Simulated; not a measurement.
# S12Tl12B4, a composed functional: a self-consistent calculation at fixed positions

Program: an electronic-structure code (development build), plane waves with its own PAW datasets. The cell is a slab in vacuum. It was generated, and needn't be a real material.

## Input

Lengths are in Å, energies in eV and positions fractional. Keys for the starting density, mixing and convergence are left out.

```yaml
crystal:
  lattice:
    - [9.506964, 0.0, 0.0]
    - [-0.024838, 13.439877, 0.0]
    - [0.0, 0.0, 17.861821]
  atoms:
    - { symbol: S, position: [0.245544, 0.366952, 0.094296] }
    - { symbol: S, position: [0.253632, 0.917199, 0.237772] }
    - { symbol: S, position: [0.753071, 0.936834, 0.124415] }
    - { symbol: S, position: [0.754489, 0.485154, 0.26721] }
    - { symbol: Tl, position: [0.554643, 0.325476, 0.135027] }
    - { symbol: Tl, position: [0.560685, 0.870981, 0.274531] }
    - { symbol: Tl, position: [0.046714, 0.981788, 0.089607] }
    - { symbol: Tl, position: [0.059894, 0.540991, 0.241948] }
    - { symbol: Tl, position: [0.463628, 0.98718, 0.090213] }
    - { symbol: Tl, position: [0.449094, 0.529176, 0.23794] }
    - { symbol: Tl, position: [0.940428, 0.320008, 0.130098] }
    - { symbol: Tl, position: [0.944698, 0.869703, 0.272875] }
    - { symbol: B, position: [0.256865, 0.258048, 0.039228] }
    - { symbol: B, position: [0.255441, 0.804012, 0.192729] }
    - { symbol: B, position: [0.753655, 0.499757, 0.034225] }
    - { symbol: B, position: [0.754655, 0.044613, 0.174738] }
    - { symbol: S, position: [0.07719, 0.198145, 0.016284] }
    - { symbol: S, position: [0.086755, 0.76127, 0.158655] }
    - { symbol: S, position: [0.597618, 0.546157, 0.061486] }
    - { symbol: S, position: [0.587517, 0.099413, 0.20506] }
    - { symbol: S, position: [0.91347, 0.553134, 0.060597] }
    - { symbol: S, position: [0.921833, 0.106403, 0.213703] }
    - { symbol: S, position: [0.409425, 0.203764, 0.011713] }
    - { symbol: S, position: [0.413917, 0.747826, 0.161158] }
    - { symbol: Tl, position: [0.24779, 0.617986, 0.065803] }
    - { symbol: Tl, position: [0.258131, 0.165983, 0.210938] }
    - { symbol: Tl, position: [0.754462, 0.123727, 0.010008] }
    - { symbol: Tl, position: [0.74477, 0.680343, 0.162776] }
kpoints:
  mp_grid: { grid: [2, 2, 1], shift: [0.5, 0.5, 0.0] }
magnetization:
  spin_polarized: false
scf:
  occupations: { method: cold, width: 0.0251 }
  lower_state_search: "off"
hamiltonian:
  pseudopotentials: { kind: paw }
  xc: { exchange: { b88: 0.3, rpbe: 0.7 }, correlation: lda }
basis:
  ecutwfc: 420
```

## Result

- Free energy: -150484.3168 eV per cell, -5374.4399 eV per atom (its zero depends on the PAW datasets)
- Energy extrapolated to zero smearing: -150484.3168 eV per cell
- Valence electrons: 240
- k-points at the start of the run: 2
- Spin: not polarised

Electrons near each atom are the smooth valence density's integral over a sphere (radii in Å: S 1.32, Tl 1.40, B 1.15). The spheres may overlap, only waves up to 11 Å⁻¹ are summed, and the values aren't ionic charges.

| Atom | Electrons |
|---|---|
| S 1 | 5.52 |
| S 2 | 5.59 |
| S 3 | 5.65 |
| S 4 | 5.10 |
| Tl 5 | 11.19 |
| Tl 6 | 11.17 |
| Tl 7 | 11.21 |
| Tl 8 | 11.15 |
| Tl 9 | 11.22 |
| Tl 10 | 11.16 |
| Tl 11 | 11.20 |
| Tl 12 | 11.18 |
| B 13 | 3.44 |
| B 14 | 3.56 |
| B 15 | 3.18 |
| B 16 | 3.37 |
| S 17 | 5.38 |
| S 18 | 5.54 |
| S 19 | 5.56 |
| S 20 | 5.48 |
| S 21 | 5.48 |
| S 22 | 5.37 |
| S 23 | 5.58 |
| S 24 | 5.56 |
| Tl 25 | 11.17 |
| Tl 26 | 11.12 |
| Tl 27 | 11.12 |
| Tl 28 | 11.19 |

Long-wave Fourier components of the smooth valence density, as its integral over the cell times exp(-iG·r), in electrons:

| h k l | d, Å | Re | Im |
|---|---|---|---|
| 0 0 1 | 17.862 | 119 | -164 |
| 0 1 0 | 13.440 | 10.6 | 0.04 |
| 0 1 1 | 10.739 | 20.4 | -24.9 |
| 0 1 -1 | 10.739 | -11.1 | -14.7 |
| 1 0 0 | 9.507 | 0.01 | 3.03 |
| 0 0 2 | 8.931 | -37.6 | -109 |
| 1 0 1 | 8.392 | 1.53 | 0.23 |
| 1 0 -1 | 8.392 | -0.74 | -1.27 |
| 1 -1 0 | 7.768 | 2.19 | 3.19 |
| 1 1 0 | 7.755 | -0.61 | 4.90 |
| 0 1 2 | 7.438 | -7.13 | -30.0 |
| 0 1 -2 | 7.438 | 8.05 | -31.3 |
| 1 -1 1 | 7.124 | -5.19 | -1.81 |
| 1 -1 -1 | 7.124 | -2.61 | 8.66 |

This state isn't known to be the ground state.
